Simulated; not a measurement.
# Sn4Hf4, PBE0: a self-consistent calculation at fixed positions

Program: an electronic-structure code (development build), plane waves with its own PAW datasets. The cell is strained, with displaced atoms. It was generated, and needn't be a real material.

## Input

Lengths are in Å, energies in eV and positions fractional. Keys for the starting density, mixing and convergence are left out.

```yaml
crystal:
  lattice:
    - [5.695519, 0.094497, -0.084101]
    - [0.094497, 5.655008, 0.149314]
    - [-0.084101, 0.149314, 5.548829]
  atoms:
    - { symbol: Sn, position: [0.824684, 0.838899, 0.846127] }
    - { symbol: Sn, position: [0.653813, 0.166628, 0.306067] }
    - { symbol: Sn, position: [0.351526, 0.67218, 0.170885] }
    - { symbol: Sn, position: [0.131536, 0.361127, 0.648674] }
    - { symbol: Hf, position: [0.136961, 0.159128, 0.164532] }
    - { symbol: Hf, position: [0.367444, 0.813114, 0.652889] }
    - { symbol: Hf, position: [0.663527, 0.383983, 0.863742] }
    - { symbol: Hf, position: [0.827986, 0.655583, 0.34623] }
kpoints:
  mp_grid: { grid: [2, 2, 3], shift: [0, 0, 0] }
magnetization:
  spin_polarized: false
scf:
  occupations: { method: fermi_dirac }
hamiltonian:
  pseudopotentials: { kind: paw }
  xc: pbe0
basis:
  ecutwfc: 420
```

## Result

The hybrid ran on the mesh above. Its free energy and density were then corrected to a 3×3×3 mesh, by adding the change that a PBE run showed between the two meshes.

- Free energy: -86988.6547 eV per cell, -10873.5818 eV per atom (its zero depends on the PAW datasets)
- Valence electrons: 160
- k-points at the start of the run: 8
- Spin: not polarised

Electrons near each atom are the smooth valence density's integral over a sphere (radii in Å: Sn 1.40, Hf 1.40). The spheres may overlap, only waves up to 11 Å⁻¹ are summed, and the values aren't ionic charges.

| Atom | Electrons |
|---|---|
| Sn 1 | 12.47 |
| Sn 2 | 12.48 |
| Sn 3 | 12.48 |
| Sn 4 | 12.44 |
| Hf 5 | 23.83 |
| Hf 6 | 23.90 |
| Hf 7 | 23.99 |
| Hf 8 | 23.97 |

Long-wave Fourier components of the smooth valence density, as its integral over the cell times exp(-iG·r), in electrons:

| h k l | d, Å | Re | Im |
|---|---|---|---|
| 1 0 0 | 5.691 | -1.92 | 7.59 |
| 0 1 0 | 5.646 | -9.66 | 6.72 |
| 0 0 1 | 5.541 | 1.77 | -4.65 |
| 1 1 0 | 4.079 | 1.03 | -30.5 |
| 0 1 1 | 4.066 | -6.67 | -27.9 |
| 1 0 -1 | 4.034 | -0.02 | 23.3 |
| 1 -1 0 | 3.941 | 3.71 | -9.11 |
| 1 0 1 | 3.909 | -0.10 | -13.7 |
| 0 1 -1 | 3.852 | 7.49 | -14.6 |
| 1 1 1 | 3.312 | 21.8 | 16.3 |
| 1 -1 -1 | 3.305 | 21.6 | 14.0 |
| 1 1 -1 | 3.259 | 18.6 | -17.7 |
| 1 -1 1 | 3.125 | 13.0 | -24.5 |
| 2 0 0 | 2.845 | -31.3 | -1.97 |

This state isn't known to be the ground state.
